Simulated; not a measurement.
# Sb2Mn2Eu, r2SCAN: a self-consistent calculation at fixed positions

Program: an electronic-structure code (development build), plane waves with its own PAW datasets. The cell is a slab in vacuum. It was generated, and needn't be a real material.

## Input

Lengths are in Å, energies in eV and positions fractional. Keys for the starting density, mixing and convergence are left out.

```yaml
crystal:
  lattice:
    - [4.42863, 0.0, 0.0]
    - [-0.032172, -7.483305, 0.0]
    - [0.0, 0.0, 11.837145]
  atoms:
    - { symbol: Sb, position: [0.992069, 0.248075, 0.155134] }
    - { symbol: Sb, position: [0.385244, 0.771006, 0.030387] }
    - { symbol: Mn, position: [0.863519, 0.627247, 0.171727] }
    - { symbol: Mn, position: [0.383612, 0.378282, 0.098318] }
    - { symbol: Eu, position: [0.40121, 0.045897, 0.295233] }
kpoints:
  mp_grid: { grid: [4, 3, 1], shift: [0.5, 0.5, 0.0] }
magnetization:
  spin_polarized: false
scf:
  occupations: { method: fermi_dirac }
  lower_state_search: standard
hamiltonian:
  pseudopotentials: { kind: paw }
  xc: r2scan
basis:
  ecutwfc: 500
```

## Result

- Free energy: -29569.2762 eV per cell, -5913.8552 eV per atom (its zero depends on the PAW datasets)
- Energy extrapolated to zero smearing: -29569.0612 eV per cell
- Valence electrons: 77
- k-points at the start of the run: 6
- Spin: not polarised

Electrons near each atom are the smooth valence density's integral over a sphere (radii in Å: Sb 1.40, Mn 1.40, Eu 1.40). The spheres may overlap, only waves up to 11 Å⁻¹ are summed, and the values aren't ionic charges.

| Atom | Electrons |
|---|---|
| Sb 1 | 13.52 |
| Sb 2 | 12.91 |
| Mn 3 | 13.86 |
| Mn 4 | 14.52 |
| Eu 5 | 14.70 |

Long-wave Fourier components of the smooth valence density, as its integral over the cell times exp(-iG·r), in electrons:

| h k l | d, Å | Re | Im |
|---|---|---|---|
| 0 0 1 | 11.837 | 36.7 | -51.5 |
| 0 1 0 | 7.483 | -3.63 | -4.00 |
| 0 1 1 | 6.325 | -23.6 | 3.82 |
| 0 1 -1 | 6.325 | -5.20 | 3.04 |
| 0 0 2 | 5.919 | -8.11 | -33.2 |
| 0 1 2 | 4.642 | -12.6 | 32.2 |
| 0 1 -2 | 4.642 | -1.87 | -11.3 |
| 1 0 0 | 4.429 | -8.27 | -13.1 |
| 1 0 1 | 4.148 | -7.14 | -7.19 |
| 1 0 -1 | 4.148 | 1.52 | -7.38 |
| 0 0 3 | 3.946 | -7.95 | -10.5 |
| 1 -1 0 | 3.818 | -2.45 | -3.47 |
| 1 1 0 | 3.804 | -15.2 | -12.0 |
| 0 2 0 | 3.742 | -10.8 | -3.79 |

This state isn't known to be the ground state.
